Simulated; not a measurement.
# Br4Se4, a composed functional: a self-consistent calculation at fixed positions

Program: an electronic-structure code (development build), plane waves with its own PAW datasets. The cell is strained, with displaced atoms. It was generated, and needn't be a real material.

## Input

Lengths are in Å, energies in eV and positions fractional. Keys for the starting density, mixing and convergence are left out.

```yaml
crystal:
  lattice:
    - [-13.900238, 0.001154, -0.000593]
    - [0.000388, -3.332153, 2.62323]
    - [-0.000165, 3.331164, 2.621972]
  atoms:
    - { symbol: Br, position: [0.833045, 0.938206, 0.057733] }
    - { symbol: Br, position: [0.155814, 0.062271, 0.944672] }
    - { symbol: Br, position: [0.669355, 0.445922, 0.574757] }
    - { symbol: Br, position: [0.335198, 0.562846, 0.439117] }
    - { symbol: Se, position: [0.946699, 0.202189, 0.428683] }
    - { symbol: Se, position: [0.050679, 0.422317, 0.185402] }
    - { symbol: Se, position: [0.552042, 0.694175, 0.958128] }
    - { symbol: Se, position: [0.45429, 0.970744, 0.699851] }
kpoints:
  mp_grid: { grid: [1, 3, 3], shift: [0, 0, 0] }
magnetization:
  spin_polarized: false
scf:
  occupations: { method: fermi_dirac, width: 0.0495 }
hamiltonian:
  pseudopotentials: { kind: paw }
  xc:
    exchange: pbe
    correlation: pbe
    exx: { coeff: 0.24, omega: 0.11 }
basis:
  ecutwfc: 420
```

## Result

The hybrid ran on the mesh above. Its free energy and density were then corrected to a 2×5×5 mesh, by adding the change that a PBE run showed between the two meshes.

- Free energy: -33021.4638 eV per cell, -4127.6830 eV per atom (its zero depends on the PAW datasets)
- Valence electrons: 92
- k-points at the start of the run: 5
- Spin: not polarised

Electrons near each atom are the smooth valence density's integral over a sphere (radii in Å: Br 1.40, Se 1.40). The spheres may overlap, only waves up to 11 Å⁻¹ are summed, and the values aren't ionic charges.

| Atom | Electrons |
|---|---|
| Br 1 | 6.08 |
| Br 2 | 6.21 |
| Br 3 | 6.04 |
| Br 4 | 6.01 |
| Se 5 | 15.22 |
| Se 6 | 15.36 |
| Se 7 | 15.00 |
| Se 8 | 14.93 |

Long-wave Fourier components of the smooth valence density, as its integral over the cell times exp(-iG·r), in electrons:

| h k l | d, Å | Re | Im |
|---|---|---|---|
| 1 0 0 | 13.900 | 0.24 | 1.19 |
| 2 0 0 | 6.950 | 35.9 | -0.71 |
| 3 0 0 | 4.633 | -1.08 | -0.08 |
| 0 1 0 | 4.122 | 0.58 | -3.61 |
| 0 0 1 | 4.121 | 2.11 | -1.55 |
| 1 -1 0 | 3.952 | -5.70 | 30.1 |
| 1 1 0 | 3.952 | -7.94 | -30.3 |
| 1 0 1 | 3.951 | -5.85 | -30.5 |
| 1 0 -1 | 3.951 | -5.80 | 30.3 |
| 2 -1 0 | 3.546 | -3.24 | 19.6 |
| 2 1 0 | 3.545 | 5.87 | 13.8 |
| 2 0 1 | 3.545 | -1.02 | -19.5 |
| 2 0 -1 | 3.545 | 4.36 | -17.6 |
| 4 0 0 | 3.475 | 6.15 | -0.86 |

This state isn't known to be the ground state.
